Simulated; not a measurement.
# B6Th, a composed functional: a self-consistent calculation at fixed positions

Program: an electronic-structure code (development build), plane waves with its own PAW datasets. The cell is strained, with displaced atoms. It was generated, and needn't be a real material.

## Input

Lengths are in Å, energies in eV and positions fractional. Keys for the starting density, mixing and convergence are left out.

```yaml
crystal:
  lattice:
    - [4.1505, -0.0799, -0.041651]
    - [-0.0799, 4.143695, 0.022907]
    - [-0.041651, 0.022907, 4.111428]
  atoms:
    - { symbol: B, position: [0.199593, 0.500554, 0.495165] }
    - { symbol: B, position: [0.507327, 0.199518, 0.50553] }
    - { symbol: B, position: [0.793444, 0.498899, 0.496013] }
    - { symbol: B, position: [0.491488, 0.796052, 0.493434] }
    - { symbol: B, position: [0.509988, 0.493807, 0.203535] }
    - { symbol: B, position: [0.502607, 0.491714, 0.802653] }
    - { symbol: Th, position: [0.006631, 0.004528, 0.002203] }
kpoints:
  mp_grid: { grid: [4, 4, 5], shift: [0.5, 0.0, 0.0] }
magnetization:
  spin_polarized: false
scf:
  occupations: { method: methfessel_paxton, width: 0.0146 }
  lower_state_search: "off"
hamiltonian:
  pseudopotentials: { kind: paw }
  xc: { exchange: r2scan, correlation: pbe }
basis:
  ecutwfc: 500
```

## Result

- Free energy: -14185.9296 eV per cell, -2026.5614 eV per atom (its zero depends on the PAW datasets)
- Energy extrapolated to zero smearing: -14185.9296 eV per cell
- Valence electrons: 30
- k-points at the start of the run: 40
- Spin: not polarised

Electrons near each atom are the smooth valence density's integral over a sphere (radii in Å: B 1.15, Th 1.40). The spheres may overlap, only waves up to 11 Å⁻¹ are summed, and the values aren't ionic charges.

| Atom | Electrons |
|---|---|
| B 1 | 3.61 |
| B 2 | 3.69 |
| B 3 | 3.72 |
| B 4 | 3.65 |
| B 5 | 3.75 |
| B 6 | 3.65 |
| Th 7 | 8.49 |

Long-wave Fourier components of the smooth valence density, as its integral over the cell times exp(-iG·r), in electrons:

| h k l | d, Å | Re | Im |
|---|---|---|---|
| 1 0 0 | 4.148 | -0.66 | -0.09 |
| 0 1 0 | 4.141 | -0.66 | -0.36 |
| 0 0 1 | 4.111 | -0.62 | -0.24 |
| 1 -1 0 | 2.988 | 4.73 | -0.32 |
| 1 0 -1 | 2.949 | 4.69 | -0.09 |
| 0 1 1 | 2.933 | 4.74 | -0.10 |
| 0 1 -1 | 2.902 | 4.39 | -0.21 |
| 1 0 1 | 2.891 | 4.57 | -0.17 |
| 1 1 0 | 2.876 | 4.61 | -0.27 |
| 1 -1 -1 | 2.443 | 4.25 | -0.03 |
| 1 -1 1 | 2.392 | 4.05 | -0.09 |
| 1 1 -1 | 2.364 | 3.75 | -0.07 |
| 1 1 1 | 2.349 | 3.42 | -0.14 |
| 2 0 0 | 2.074 | 2.71 | -0.25 |

This state isn't known to be the ground state.
